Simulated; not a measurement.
# VO3La, PBEsol +U: a self-consistent calculation at fixed positions

Program: an electronic-structure code (development build), plane waves with its own PAW datasets. The cell is a known structure type with other elements put in, at an estimated volume. It was generated, and needn't be a real material.

## Input

Lengths are in Å, energies in eV and positions fractional. Keys for the starting density, mixing and convergence are left out.

```yaml
crystal:
  lattice:
    - [4.0279526, 0.0, 0.0]
    - [0.0, 4.0279526, 0.0]
    - [0.0, 0.0, 4.0279526]
  atoms:
    - { symbol: V, position: [0.0, 0.0, 0.0], spin: 2.0 }
    - { symbol: O, position: [0.5, 0.0, 0.0] }
    - { symbol: O, position: [0.0, 0.5, 0.0] }
    - { symbol: O, position: [0.0, 0.0, 0.5] }
    - { symbol: La, position: [0.5, 0.5, 0.5] }
kpoints:
  mp_grid: { grid: [5, 5, 5], shift: [0.5, 0.5, 0.5] }
magnetization:
  spin_polarized: true
scf:
  occupations: { method: fermi_dirac, width: 0.0472 }
hamiltonian:
  pseudopotentials: { kind: paw }
  xc: pbesol
  hubbard:
    projectors: all-electron-ortho-atomic
    sites: [{ species: V, l: d, u_eff: 2.65 }]
basis:
  ecutwfc: 420
```

## Result

- Free energy: -10733.6846 eV per cell, -2146.7369 eV per atom (its zero depends on the PAW datasets)
- Energy extrapolated to zero smearing: -10733.6822 eV per cell
- Valence electrons: 42
- k-points at the start of the run: 63 (the crystal's symmetry wasn't imposed)
- Spin: collinear
- Total spin moment of the cell: about 2.0 μB

Electrons near each atom are the smooth valence density's integral over a sphere (radii in Å: V 1.40, O 0.95, La 1.40). The spheres may overlap, only waves up to 11 Å⁻¹ are summed, and the values aren't ionic charges. The spin moments are the program's own, from other spheres that don't overlap.

| Atom | Electrons | Spin moment, μB |
|---|---|---|
| V 1 | 12.82 | 1.49 |
| O 2 | 5.66 | 0.00 |
| O 3 | 5.66 | 0.00 |
| O 4 | 5.66 | 0.00 |
| La 5 | 8.02 | 0.04 |

Eigenvalues of the Hubbard occupation matrices (spin up; spin down):

- V 1 3d: 0.19 0.25 0.25 0.96 0.96; 0.09 0.09 0.10 0.22 0.22

Long-wave Fourier components of the smooth valence density, as the integral over the cell of the density times exp(-iG·r), in electrons:

| h k l | d, Å | Re | Im |
|---|---|---|---|
| 0 0 1 | 4.028 | 9.07 | 0.00 |
| 0 1 0 | 4.028 | 9.07 | 0.00 |
| 1 0 0 | 4.028 | 9.07 | 0.00 |
| 0 1 1 | 2.848 | 7.27 | 0.00 |
| 0 1 -1 | 2.848 | 7.17 | 0.00 |
| 1 0 1 | 2.848 | 7.27 | 0.00 |
| 1 0 -1 | 2.848 | 7.17 | 0.00 |
| 1 1 0 | 2.848 | 7.27 | 0.00 |
| 1 -1 0 | 2.848 | 7.17 | 0.00 |
| 1 1 1 | 2.325 | -6.46 | 0.00 |
| 1 1 -1 | 2.325 | -6.55 | 0.00 |
| 1 -1 1 | 2.325 | -6.55 | 0.00 |
| 1 -1 -1 | 2.325 | -6.55 | 0.00 |
| 0 0 2 | 2.014 | 16.3 | 0.00 |

This state isn't known to be the ground state.
